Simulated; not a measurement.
# O6Yb2H6, PBE: a self-consistent calculation at fixed positions

Program: an electronic-structure code (development build), plane waves with its own PAW datasets. The cell is a known structure type with other elements put in, then strained and with its atoms displaced. It was generated, and needn't be a real material.

## Input

Lengths are in Å, energies in eV and positions fractional. Keys for the starting density, mixing and convergence are left out.

```yaml
crystal:
  lattice:
    - [6.402851, -0.006312, -0.005667]
    - [-3.206891, 5.536524, 0.001071]
    - [-0.003234, -0.001162, 3.651585]
  atoms:
    - { symbol: O, position: [0.396462, 0.311228, 0.235321] }
    - { symbol: O, position: [0.093978, 0.395712, 0.737417] }
    - { symbol: O, position: [0.68818, 0.083748, 0.236519] }
    - { symbol: O, position: [0.612392, 0.691099, 0.773528] }
    - { symbol: O, position: [0.911028, 0.599711, 0.252202] }
    - { symbol: O, position: [0.311961, 0.924219, 0.765717] }
    - { symbol: Yb, position: [0.336428, 0.678309, 0.27201] }
    - { symbol: Yb, position: [0.667837, 0.332981, 0.728651] }
    - { symbol: H, position: [0.271581, 0.147815, 0.256] }
    - { symbol: H, position: [0.143014, 0.288723, 0.753911] }
    - { symbol: H, position: [0.871701, 0.139924, 0.259902] }
    - { symbol: H, position: [0.7373, 0.859534, 0.765692] }
    - { symbol: H, position: [0.87368, 0.740714, 0.253202] }
    - { symbol: H, position: [0.133634, 0.853839, 0.758621] }
kpoints:
  mp_grid: { grid: [3, 3, 5], shift: [0.5, 0.5, 0.0] }
magnetization:
  spin_polarized: false
scf:
  occupations: { method: fermi_dirac }
  lower_state_search: "off"
hamiltonian:
  pseudopotentials: { kind: paw }
  xc: pbe
basis:
  ecutwfc: 420
```

## Result

- Free energy: -31097.7473 eV per cell, -2221.2677 eV per atom (its zero depends on the PAW datasets)
- Energy extrapolated to zero smearing: -31097.4510 eV per cell
- Valence electrons: 90
- k-points at the start of the run: 23
- Spin: not polarised

Electrons near each atom are the smooth valence density's integral over a sphere (radii in Å: O 0.95, Yb 1.40, H 0.66). The spheres may overlap, only waves up to 11 Å⁻¹ are summed, and the values aren't ionic charges.

| Atom | Electrons |
|---|---|
| O 1 | 5.83 |
| O 2 | 5.90 |
| O 3 | 5.76 |
| O 4 | 5.81 |
| O 5 | 5.76 |
| O 6 | 5.80 |
| Yb 7 | 21.82 |
| Yb 8 | 21.83 |
| H 9 | 1.12 |
| H 10 | 1.30 |
| H 11 | 0.88 |
| H 12 | 1.06 |
| H 13 | 0.89 |
| H 14 | 0.99 |

Long-wave Fourier components of the smooth valence density, as its integral over the cell times exp(-iG·r), in electrons:

| h k l | d, Å | Re | Im |
|---|---|---|---|
| 1 -1 0 | 5.547 | -23.0 | -0.72 |
| 1 0 0 | 5.537 | -22.8 | 0.30 |
| 0 1 0 | 5.533 | -21.1 | 0.35 |
| 0 0 1 | 3.652 | -3.21 | -0.01 |
| 2 -1 0 | 3.201 | 23.1 | 0.69 |
| 1 -2 0 | 3.199 | 22.2 | 1.51 |
| 1 1 0 | 3.194 | 21.8 | -1.40 |
| 1 -1 -1 | 3.052 | -17.0 | -1.24 |
| 1 0 -1 | 3.051 | 20.7 | -0.15 |
| 0 1 -1 | 3.049 | -18.1 | 1.24 |
| 1 -1 1 | 3.048 | 22.7 | 0.76 |
| 0 1 1 | 3.047 | 23.6 | -0.48 |
| 1 0 1 | 3.046 | -19.2 | 0.81 |
| 2 -2 0 | 2.773 | -15.4 | -0.29 |

This state isn't known to be the ground state.
